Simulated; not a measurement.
# Ge2Cd2Ba, ωPBEh: a self-consistent calculation at fixed positions

Program: an electronic-structure code (development build), plane waves with its own PAW datasets. The cell is strained, with displaced atoms. It was generated, and needn't be a real material.

## Input

Lengths are in Å, energies in eV and positions fractional. Keys for the starting density, mixing and convergence are left out.

```yaml
crystal:
  lattice:
    - [-0.027698, 4.793399, 0.059079]
    - [4.630804, -0.027698, 0.0083]
    - [2.291403, 2.310611, -5.295966]
  atoms:
    - { symbol: Ge, position: [0.390739, 0.383603, 0.214321] }
    - { symbol: Ge, position: [0.590948, 0.605386, 0.775843] }
    - { symbol: Cd, position: [0.732084, 0.241481, 0.517543] }
    - { symbol: Cd, position: [0.250815, 0.7741, 0.466633] }
    - { symbol: Ba, position: [0.000966, 0.016417, 0.991402] }
kpoints:
  mp_grid: { grid: [3, 3, 2], shift: [0, 0, 0] }
magnetization:
  spin_polarized: false
scf:
  occupations: { method: gaussian, width: 0.0189 }
hamiltonian:
  pseudopotentials: { kind: paw }
  xc: wpbeh
basis:
  ecutwfc: 420
```

## Result

The hybrid ran on the mesh above. Its free energy and density were then corrected to a 4×4×4 mesh, by adding the change that a PBE run showed between the two meshes.

- Free energy: -31053.7799 eV per cell, -6210.7560 eV per atom (its zero depends on the PAW datasets)
- Valence electrons: 78
- k-points at the start of the run: 10
- Spin: not polarised

Electrons near each atom are the smooth valence density's integral over a sphere (radii in Å: Ge 1.40, Cd 1.40, Ba 1.40). The spheres may overlap, only waves up to 11 Å⁻¹ are summed, and the values aren't ionic charges.

| Atom | Electrons |
|---|---|
| Ge 1 | 13.06 |
| Ge 2 | 13.04 |
| Cd 3 | 18.83 |
| Cd 4 | 18.84 |
| Ba 5 | 7.38 |

Long-wave Fourier components of the smooth valence density, as its integral over the cell times exp(-iG·r), in electrons:

| h k l | d, Å | Re | Im |
|---|---|---|---|
| 0 0 1 | 5.328 | -22.8 | -1.19 |
| 1 0 0 | 4.413 | -14.9 | -1.22 |
| 1 0 1 | 4.329 | -14.4 | -1.56 |
| 0 1 0 | 4.253 | -8.71 | -1.35 |
| 0 1 1 | 4.241 | -10.4 | -1.44 |
| 1 -1 0 | 3.350 | -4.16 | -2.09 |
| 1 1 1 | 3.310 | -4.47 | 0.71 |
| 1 0 -1 | 2.890 | 17.0 | 0.05 |
| 1 -1 -1 | 2.856 | 33.7 | 1.46 |
| 1 1 0 | 2.838 | 33.1 | 0.22 |
| 0 1 -1 | 2.824 | 5.41 | 0.23 |
| 1 0 2 | 2.819 | 19.5 | 2.51 |
| 1 -1 1 | 2.817 | 30.2 | 4.39 |
| 0 1 2 | 2.813 | 6.20 | 0.59 |

This state isn't known to be the ground state.
